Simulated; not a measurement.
# Pd2CoO6S, PBE: a self-consistent calculation at fixed positions

Program: an electronic-structure code (development build), plane waves with its own PAW datasets. The cell is a known structure type with other elements put in, at an estimated volume. It was generated, and needn't be a real material.

## Input

Lengths are in Å, energies in eV and positions fractional. Keys for the starting density, mixing and convergence are left out.

```yaml
crystal:
  lattice:
    - [0.0, 3.619745, 3.619745]
    - [3.619745, 0.0, 3.619745]
    - [3.619745, 3.619745, 0.0]
  atoms:
    - { symbol: Pd, position: [0.25, 0.25, 0.25] }
    - { symbol: Pd, position: [0.75, 0.75, 0.75] }
    - { symbol: Co, position: [0.0, 0.0, 0.0] }
    - { symbol: O, position: [0.7375, 0.2625, 0.2625] }
    - { symbol: O, position: [0.2625, 0.7375, 0.2625] }
    - { symbol: O, position: [0.2625, 0.7375, 0.7375] }
    - { symbol: O, position: [0.7375, 0.2625, 0.7375] }
    - { symbol: O, position: [0.2625, 0.2625, 0.7375] }
    - { symbol: O, position: [0.7375, 0.7375, 0.2625] }
    - { symbol: S, position: [0.5, 0.5, 0.5] }
kpoints:
  mp_grid: { grid: [4, 4, 4], shift: [0.0, 0.0, 0.0] }
magnetization:
  spin_polarized: false
scf:
  occupations: { method: fermi_dirac }
  lower_state_search: "off"
hamiltonian:
  pseudopotentials: { kind: paw }
  xc: pbe
basis:
  ecutwfc: 420
```

## Result

- Free energy: -23363.0013 eV per cell, -2336.3001 eV per atom (its zero depends on the PAW datasets)
- Energy extrapolated to zero smearing: -23362.8094 eV per cell
- Valence electrons: 95
- k-points at the start of the run: 8
- Spin: not polarised

Electrons near each atom are the smooth valence density's integral over a sphere (radii in Å: Pd 1.40, Co 1.39, O 0.95, S 1.32). The spheres may overlap, only waves up to 11 Å⁻¹ are summed, and the values aren't ionic charges.

| Atom | Electrons |
|---|---|
| Pd 1 | 16.91 |
| Pd 2 | 16.91 |
| Co 3 | 17.73 |
| O 4 | 5.72 |
| O 5 | 5.72 |
| O 6 | 5.72 |
| O 7 | 5.72 |
| O 8 | 5.72 |
| O 9 | 5.72 |
| S 10 | 7.76 |

Long-wave Fourier components of the smooth valence density, as its integral over the cell times exp(-iG·r), in electrons:

| h k l | d, Å | Re | Im |
|---|---|---|---|
| 0 0 1 | 4.180 | 8.26 | 0.00 |
| 0 1 0 | 4.180 | 8.26 | 0.00 |
| 1 0 0 | 4.180 | 8.26 | 0.00 |
| 1 1 1 | 4.180 | 8.26 | 0.00 |
| 0 1 1 | 3.620 | -0.03 | 0.00 |
| 1 0 1 | 3.620 | -0.03 | 0.00 |
| 1 1 0 | 3.620 | -0.03 | 0.00 |
| 0 1 -1 | 2.559 | 25.5 | 0.00 |
| 1 0 -1 | 2.559 | 25.5 | 0.00 |
| 1 1 2 | 2.559 | 25.5 | 0.00 |
| 1 2 1 | 2.559 | 25.5 | 0.00 |
| 1 -1 0 | 2.559 | 25.5 | 0.00 |
| 2 1 1 | 2.559 | 25.5 | 0.00 |
| 0 1 2 | 2.183 | 9.72 | 0.00 |

This state isn't known to be the ground state.
